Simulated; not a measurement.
# SnF5O, r2SCAN: a self-consistent calculation at fixed positions

Program: an electronic-structure code (development build), plane waves with its own PAW datasets. The system is an isolated atom, molecule or cluster in a periodic box.

## Input

Lengths are in Å, energies in eV and positions fractional. Keys for the starting density, mixing and convergence are left out.

```yaml
crystal:
  lattice:
    - [11.704069, 0.0, 0.0]
    - [0.0, 11.910778, 0.0]
    - [0.0, 0.0, 11.536057]
  atoms:
    - { symbol: Sn, position: [0.489973966, 0.502551278, 0.506522675] }
    - { symbol: F, position: [0.35435827, 0.481518941, 0.599112779] }
    - { symbol: F, position: [0.415280853, 0.499809752, 0.359519149] }
    - { symbol: F, position: [0.64564173, 0.525251341, 0.413524557] }
    - { symbol: F, position: [0.595109202, 0.501868811, 0.640480851] }
    - { symbol: F, position: [0.514244906, 0.348208455, 0.506669666] }
    - { symbol: O, position: [0.480738143, 0.651791545, 0.510224407] }
kpoints:
  mp_grid: { grid: [1, 1, 1], shift: [0.0, 0.0, 0.0] }
magnetization:
  spin_polarized: true
scf:
  occupations: { method: fermi_dirac }
hamiltonian:
  pseudopotentials: { kind: paw }
  xc: r2scan
basis:
  ecutwfc: 500
```

## Result

- Free energy: -10645.5031 eV per cell, -1520.7862 eV per atom (its zero depends on the PAW datasets)
- Energy extrapolated to zero smearing: -10645.4265 eV per cell
- Valence electrons: 55
- k-points at the start of the run: 1
- Spin: collinear
- Total spin moment of the cell: about 3.0 μB

Electrons near each atom are the smooth valence density's integral over a sphere (radii in Å: Sn 1.40, F 0.96, O 0.95). The spheres may overlap, only waves up to 11 Å⁻¹ are summed, and the values aren't ionic charges. The spin moments are the program's own, from other spheres that don't overlap.

| Atom | Electrons | Spin moment, μB |
|---|---|---|
| Sn 1 | 13.56 | 0.00 |
| F 2 | 6.67 | 0.21 |
| F 3 | 6.67 | 0.24 |
| F 4 | 6.50 | 0.51 |
| F 5 | 6.60 | 0.33 |
| F 6 | 6.70 | 0.20 |
| O 7 | 5.35 | 1.21 |

Long-wave Fourier components of the smooth valence density, as its integral over the cell times exp(-iG·r), in electrons:

| h k l | d, Å | Re | Im |
|---|---|---|---|
| 0 1 0 | 11.911 | -48.1 | -0.46 |
| 1 0 0 | 11.704 | -45.8 | -0.56 |
| 0 0 1 | 11.536 | -46.1 | 1.69 |
| 1 1 0 | 8.348 | 38.9 | 1.14 |
| 1 -1 0 | 8.348 | 39.8 | -0.06 |
| 0 1 1 | 8.287 | 40.4 | -0.88 |
| 0 1 -1 | 8.287 | 38.6 | 1.89 |
| 1 0 1 | 8.216 | 39.3 | -0.84 |
| 1 0 -1 | 8.216 | 38.6 | 1.67 |
| 1 1 1 | 6.763 | -33.4 | 0.01 |
| 1 1 -1 | 6.763 | -31.8 | -2.08 |
| 1 -1 1 | 6.763 | -32.8 | 1.13 |
| 1 -1 -1 | 6.763 | -33.2 | -0.62 |
| 0 2 0 | 5.955 | 33.4 | 0.15 |

This state isn't known to be the ground state.
